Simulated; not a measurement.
# Si2LuPt2, PBE: a self-consistent calculation at fixed positions

Program: an electronic-structure code (development build), plane waves with its own PAW datasets. The cell is disordered. It was generated, and needn't be a real material.

## Input

Lengths are in Å, energies in eV and positions fractional. Keys for the starting density, mixing and convergence are left out.

```yaml
crystal:
  lattice:
    - [4.734957, -0.527772, 0.614093]
    - [0.64474, 3.916106, -0.25903]
    - [0.423489, -0.627117, 4.525598]
  atoms:
    - { symbol: Si, position: [0.953565, 0.146973, 0.214509] }
    - { symbol: Si, position: [0.253222, 0.96669, 0.633505] }
    - { symbol: Lu, position: [0.496744, 0.861475, 0.055056] }
    - { symbol: Pt, position: [0.857665, 0.305082, 0.765152] }
    - { symbol: Pt, position: [0.498495, 0.437327, 0.486854] }
kpoints:
  mp_grid: { grid: [4, 5, 4], shift: [0.5, 0.0, 0.5] }
magnetization:
  spin_polarized: false
scf:
  occupations: { method: fermi_dirac }
  lower_state_search: "off"
hamiltonian:
  pseudopotentials: { kind: paw }
  xc: pbe
basis:
  ecutwfc: 420
```

## Result

- Free energy: -41050.1245 eV per cell, -8210.0249 eV per atom (its zero depends on the PAW datasets)
- Energy extrapolated to zero smearing: -41050.0826 eV per cell
- Valence electrons: 69
- k-points at the start of the run: 40
- Spin: not polarised

Electrons near each atom are the smooth valence density's integral over a sphere (radii in Å: Si 1.40, Lu 1.40, Pt 1.40). The spheres may overlap, only waves up to 11 Å⁻¹ are summed, and the values aren't ionic charges.

| Atom | Electrons |
|---|---|
| Si 1 | 3.77 |
| Si 2 | 4.31 |
| Lu 3 | 23.38 |
| Pt 4 | 17.52 |
| Pt 5 | 17.51 |

Long-wave Fourier components of the smooth valence density, as its integral over the cell times exp(-iG·r), in electrons:

| h k l | d, Å | Re | Im |
|---|---|---|---|
| 1 0 0 | 4.654 | -24.1 | 8.98 |
| 0 0 1 | 4.373 | 5.66 | 5.35 |
| 0 1 0 | 3.894 | -0.97 | -3.53 |
| 1 0 1 | 3.665 | -12.4 | 15.8 |
| 0 1 -1 | 3.248 | 6.57 | 22.7 |
| 1 1 0 | 3.128 | 6.35 | -20.8 |
| 1 -1 0 | 2.862 | -11.2 | 12.0 |
| 1 0 -1 | 2.857 | 2.68 | -10.9 |
| 1 -1 1 | 2.807 | -18.5 | 9.38 |
| 0 1 1 | 2.657 | 30.0 | 8.09 |
| 1 1 1 | 2.549 | -12.9 | -8.35 |
| 1 1 -1 | 2.539 | -21.0 | -22.2 |
| 2 0 0 | 2.327 | 20.6 | 8.88 |
| 2 0 1 | 2.300 | -1.86 | -6.58 |

This state isn't known to be the ground state.
